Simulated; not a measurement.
# HSiGaCa, a composed functional: a self-consistent calculation at fixed positions

Program: an electronic-structure code (development build), plane waves with its own PAW datasets. The cell is strained, with displaced atoms. It was generated, and needn't be a real material.

## Input

Lengths are in Å, energies in eV and positions fractional. Keys for the starting density, mixing and convergence are left out.

```yaml
crystal:
  lattice:
    - [4.056739, 0.068378, -0.063277]
    - [-1.969152, 3.554382, 0.011954]
    - [-0.073666, -0.026461, 4.696146]
  atoms:
    - { symbol: H, position: [0.687648, 0.383438, 0.942472] }
    - { symbol: Si, position: [0.350813, 0.665114, 0.434254] }
    - { symbol: Ga, position: [0.659998, 0.369703, 0.554671] }
    - { symbol: Ca, position: [0.970455, 0.010053, 0.0078] }
kpoints:
  mp_grid: { grid: [5, 5, 4], shift: [0.0, 0.5, 0.5] }
magnetization:
  spin_polarized: false
scf:
  occupations: { method: fermi_dirac }
  lower_state_search: "off"
hamiltonian:
  pseudopotentials: { kind: paw }
  xc:
    exchange: { pbe: { weight: 1.0, kappa: 0.868, mu: 0.1753 } }
    correlation: pbe
basis:
  ecutwfc: 420
```

## Result

- Free energy: -6214.1042 eV per cell, -1553.5261 eV per atom (its zero depends on the PAW datasets)
- Energy extrapolated to zero smearing: -6214.1028 eV per cell
- Valence electrons: 28
- k-points at the start of the run: 50
- Spin: not polarised

Electrons near each atom are the smooth valence density's integral over a sphere (radii in Å: H 0.66, Si 1.40, Ga 1.40, Ca 1.40). The spheres may overlap, only waves up to 11 Å⁻¹ are summed, and the values aren't ionic charges.

| Atom | Electrons |
|---|---|
| H 1 | 0.65 |
| Si 2 | 3.48 |
| Ga 3 | 12.33 |
| Ca 4 | 8.45 |

Long-wave Fourier components of the smooth valence density, as its integral over the cell times exp(-iG·r), in electrons:

| h k l | d, Å | Re | Im |
|---|---|---|---|
| 0 0 1 | 4.694 | -4.23 | 2.63 |
| 0 1 0 | 3.587 | -1.89 | -6.68 |
| 1 0 0 | 3.580 | -0.37 | 8.92 |
| 1 -1 0 | 3.480 | 2.69 | -7.15 |
| 1 0 -1 | 2.893 | 13.2 | -3.05 |
| 0 1 -1 | 2.864 | 8.34 | 6.88 |
| 0 1 1 | 2.836 | 13.5 | 2.32 |
| 1 -1 -1 | 2.825 | 3.78 | 8.88 |
| 1 0 1 | 2.803 | 6.86 | -6.45 |
| 1 -1 1 | 2.767 | 10.5 | 6.99 |
| 0 0 2 | 2.347 | 11.1 | -4.77 |
| 1 1 0 | 2.090 | 11.3 | -1.09 |
| 1 -2 0 | 2.030 | 9.99 | 4.67 |
| 2 -1 0 | 2.027 | 10.4 | 3.69 |

This state isn't known to be the ground state.
